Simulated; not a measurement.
# Pd4Yb2Si4, PBE +U: a self-consistent calculation at fixed positions

Program: an electronic-structure code (development build), plane waves with its own PAW datasets. The cell matches entry 1539165 of the Crystallography Open Database, at 0.986 times its volume per atom.

## Input

Lengths are in Å, energies in eV and positions fractional. Keys for the starting density, mixing and convergence are left out.

```yaml
crystal:
  lattice:
    - [0.0, 0.0, 9.80669018]
    - [-4.07036359, 4.07036359, 0.0]
    - [2.0351818, 2.0351818, -4.90334509]
  atoms:
    - { symbol: Pd, position: [0.0, 0.75, 0.5] }
    - { symbol: Pd, position: [0.5, 0.25, 0.5] }
    - { symbol: Pd, position: [0.0, 0.25, 0.5] }
    - { symbol: Pd, position: [0.5, 0.75, 0.5] }
    - { symbol: Yb, position: [0.0, 0.0, 0.0] }
    - { symbol: Yb, position: [0.5, 0.5, 0.0] }
    - { symbol: Si, position: [0.375, 0.0, 0.0] }
    - { symbol: Si, position: [0.875, 0.5, 0.0] }
    - { symbol: Si, position: [0.125, 0.5, 0.0] }
    - { symbol: Si, position: [0.625, 0.0, 0.0] }
kpoints:
  mp_grid: { grid: [4, 3, 6], shift: [0.5, 0.5, 0.0] }
magnetization:
  spin_polarized: true
scf:
  occupations: { method: fermi_dirac, width: 0.0673 }
hamiltonian:
  pseudopotentials: { kind: paw }
  xc: pbe
  hubbard:
    projectors: all-electron-ortho-atomic
    sites:
      - { species: Pd, l: d, u_eff: 3.65 }
      - { species: Yb, l: f, u_eff: 6.3 }
basis:
  ecutwfc: 420
```

## Result

- Free energy: -58026.4230 eV per cell, -5802.6423 eV per atom (its zero depends on the PAW datasets)
- Energy extrapolated to zero smearing: -58026.3777 eV per cell
- Valence electrons: 136
- k-points at the start of the run: 24
- Spin: collinear, with every site's spin moment under 0.01 μB

Electrons near each atom are the smooth valence density's integral over a sphere (radii in Å: Pd 1.40, Yb 1.40, Si 1.40). The spheres may overlap, only waves up to 11 Å⁻¹ are summed, and the values aren't ionic charges.

| Atom | Electrons |
|---|---|
| Pd 1 | 17.80 |
| Pd 2 | 17.80 |
| Pd 3 | 17.80 |
| Pd 4 | 17.80 |
| Yb 5 | 22.15 |
| Yb 6 | 22.15 |
| Si 7 | 3.83 |
| Si 8 | 3.83 |
| Si 9 | 3.83 |
| Si 10 | 3.83 |

Long-wave Fourier components of the smooth valence density, as its integral over the cell times exp(-iG·r), in electrons:

| h k l | d, Å | Re | Im |
|---|---|---|---|
| 2 0 -1 | 4.903 | -19.8 | 0.00 |
| 1 1 0 | 3.759 | 32.0 | 0.00 |
| 1 1 -1 | 3.759 | 32.0 | 0.00 |
| 1 -1 0 | 3.759 | 32.0 | 0.00 |
| 1 -1 -1 | 3.759 | 32.0 | 0.00 |
| 0 0 1 | 2.878 | -9.25 | 0.00 |
| 0 2 0 | 2.878 | -9.26 | 0.00 |
| 3 1 -2 | 2.549 | 31.3 | 0.00 |
| 3 -1 -2 | 2.549 | 31.3 | 0.00 |
| 3 1 -1 | 2.549 | 31.3 | 0.00 |
| 3 -1 -1 | 2.549 | 31.3 | 0.00 |
| 2 0 0 | 2.482 | 68.3 | 0.00 |
| 2 0 -2 | 2.482 | 68.2 | 0.00 |
| 2 2 -1 | 2.482 | 68.3 | 0.00 |

This state isn't known to be the ground state.
